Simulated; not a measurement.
# Ca2In4P5, r2SCAN: a self-consistent calculation at fixed positions

Program: an electronic-structure code (development build), plane waves with its own PAW datasets. The cell is a crystal's, with a point defect. It was generated, and needn't be a real material.

## Input

Lengths are in Å, energies in eV and positions fractional. Keys for the starting density, mixing and convergence are left out.

```yaml
crystal:
  lattice:
    - [2.092947, 3.592943, 0.026163]
    - [-2.120432, 3.608812, 0.033868]
    - [-0.033351, 0.150011, 18.032197]
  atoms:
    - { symbol: Ca, position: [0.982542, 0.023414, 0.497291] }
    - { symbol: Ca, position: [0.014828, 0.974247, 0.002871] }
    - { symbol: In, position: [0.653623, 0.72337, 0.327265] }
    - { symbol: In, position: [0.301541, 0.348312, 0.831172] }
    - { symbol: In, position: [0.597952, 0.714183, 0.168964] }
    - { symbol: In, position: [0.367194, 0.317368, 0.663564] }
    - { symbol: P, position: [0.325102, 0.326655, 0.39681] }
    - { symbol: P, position: [0.641339, 0.667701, 0.901656] }
    - { symbol: P, position: [0.355839, 0.32031, 0.09498] }
    - { symbol: P, position: [0.628894, 0.694989, 0.607257] }
    - { symbol: P, position: [0.024145, 0.878182, 0.242384] }
kpoints:
  mp_grid: { grid: [5, 5, 1], shift: [0.0, 0.0, 0.0] }
magnetization:
  spin_polarized: false
scf:
  occupations: { method: cold, width: 0.055 }
  lower_state_search: "off"
hamiltonian:
  pseudopotentials: { kind: paw }
  xc: r2scan
basis:
  ecutwfc: 500
```

## Result

- Free energy: -29890.8002 eV per cell, -2717.3455 eV per atom (its zero depends on the PAW datasets)
- Energy extrapolated to zero smearing: -29890.8018 eV per cell
- Valence electrons: 97
- k-points at the start of the run: 13
- Spin: not polarised

Electrons near each atom are the smooth valence density's integral over a sphere (radii in Å: Ca 1.40, In 1.40, P 1.39). The spheres may overlap, only waves up to 11 Å⁻¹ are summed, and the values aren't ionic charges.

| Atom | Electrons |
|---|---|
| Ca 1 | 8.35 |
| Ca 2 | 8.40 |
| In 3 | 11.49 |
| In 4 | 11.34 |
| In 5 | 11.52 |
| In 6 | 11.45 |
| P 7 | 4.48 |
| P 8 | 4.43 |
| P 9 | 4.48 |
| P 10 | 4.53 |
| P 11 | 4.56 |

Long-wave Fourier components of the smooth valence density, as its integral over the cell times exp(-iG·r), in electrons:

| h k l | d, Å | Re | Im |
|---|---|---|---|
| 0 0 1 | 18.030 | 0.47 | -5.39 |
| 0 0 2 | 9.015 | -5.93 | -1.11 |
| 0 0 3 | 6.010 | 0.58 | 4.67 |
| 0 0 4 | 4.508 | -10.9 | -0.36 |
| 0 1 0 | 3.648 | -2.07 | 3.87 |
| 1 0 0 | 3.625 | -11.7 | -3.30 |
| 0 0 5 | 3.606 | 0.99 | -5.47 |
| 1 1 0 | 3.600 | -8.06 | 2.30 |
| 0 1 1 | 3.584 | 22.9 | -3.86 |
| 0 1 -1 | 3.568 | -25.1 | 9.06 |
| 1 0 1 | 3.557 | 18.5 | -2.57 |
| 1 0 -1 | 3.550 | -17.8 | -2.44 |
| 1 1 1 | 3.542 | -17.2 | -1.99 |
| 1 1 -1 | 3.519 | 19.4 | 0.21 |

This state isn't known to be the ground state.
